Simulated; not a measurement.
# Mo4Te4Cu2As2Mg2, PBE: a self-consistent calculation at fixed positions

Program: an electronic-structure code (development build), plane waves with its own PAW datasets. The cell is a stack of two films. It was generated, and needn't be a real material.

## Input

Lengths are in Å, energies in eV and positions fractional. Keys for the starting density, mixing and convergence are left out.

```yaml
crystal:
  lattice:
    - [6.321915, -0.068843, 0.248184]
    - [-0.043922, 4.202617, 0.000336]
    - [0.476347, 0.001011, 12.05993]
  atoms:
    - { symbol: Mo, position: [0.82708, 0.02277, 0.050926] }
    - { symbol: Mo, position: [0.842306, 0.508383, 0.343695] }
    - { symbol: Mo, position: [0.358203, 0.016345, 0.057627] }
    - { symbol: Mo, position: [0.319037, 0.499434, 0.353569] }
    - { symbol: Te, position: [0.075699, 0.988928, 0.244697] }
    - { symbol: Te, position: [0.079032, 0.487468, 0.545192] }
    - { symbol: Te, position: [0.572329, 0.48282, 0.141641] }
    - { symbol: Te, position: [0.549393, 0.979883, 0.45944] }
    - { symbol: Cu, position: [0.140567, 0.057526, 0.881409] }
    - { symbol: Cu, position: [0.14533, 0.55147, 0.732785] }
    - { symbol: As, position: [0.782235, 0.52863, 0.893765] }
    - { symbol: As, position: [0.474122, 0.043189, 0.717505] }
    - { symbol: Mg, position: [0.399103, 0.56748, 0.875029] }
    - { symbol: Mg, position: [0.915289, 0.083135, 0.714094] }
kpoints:
  mp_grid: { grid: [3, 4, 2], shift: [0.0, 0.0, 0.5] }
magnetization:
  spin_polarized: false
scf:
  occupations: { method: fermi_dirac }
  lower_state_search: "off"
hamiltonian:
  pseudopotentials: { kind: paw }
  xc: pbe
basis:
  ecutwfc: 420
```

## Result

- Free energy: -74548.2430 eV per cell, -5324.8745 eV per atom (its zero depends on the PAW datasets)
- Energy extrapolated to zero smearing: -74547.9920 eV per cell
- Valence electrons: 208
- k-points at the start of the run: 12
- Spin: not polarised

Electrons near each atom are the smooth valence density's integral over a sphere (radii in Å: Mo 1.40, Te 1.40, Cu 1.40, As 1.40, Mg 1.40). The spheres may overlap, only waves up to 11 Å⁻¹ are summed, and the values aren't ionic charges.

| Atom | Electrons |
|---|---|
| Mo 1 | 12.38 |
| Mo 2 | 12.37 |
| Mo 3 | 12.51 |
| Mo 4 | 12.45 |
| Te 5 | 14.21 |
| Te 6 | 14.23 |
| Te 7 | 14.25 |
| Te 8 | 14.03 |
| Cu 9 | 18.54 |
| Cu 10 | 18.68 |
| As 11 | 13.91 |
| As 12 | 13.81 |
| Mg 13 | 9.21 |
| Mg 14 | 9.01 |

Long-wave Fourier components of the smooth valence density, as its integral over the cell times exp(-iG·r), in electrons:

| h k l | d, Å | Re | Im |
|---|---|---|---|
| 0 0 1 | 12.032 | 15.1 | 13.1 |
| 1 0 0 | 6.306 | 10.4 | -19.8 |
| 0 0 2 | 6.016 | -15.1 | 19.0 |
| 1 0 1 | 5.775 | 13.9 | 18.3 |
| 1 0 -1 | 5.413 | -20.6 | -7.40 |
| 1 0 2 | 4.535 | -10.2 | 23.0 |
| 0 1 0 | 4.202 | -1.01 | -4.23 |
| 1 0 -2 | 4.191 | -20.3 | 8.90 |
| 0 0 3 | 4.011 | -2.08 | -17.4 |
| 0 1 1 | 3.969 | 19.7 | -1.95 |
| 0 1 -1 | 3.965 | 15.3 | -4.26 |
| 1 -1 0 | 3.532 | -5.46 | -1.15 |
| 1 0 3 | 3.512 | 12.3 | 31.9 |
| 1 1 0 | 3.463 | -3.32 | -7.07 |

This state isn't known to be the ground state.
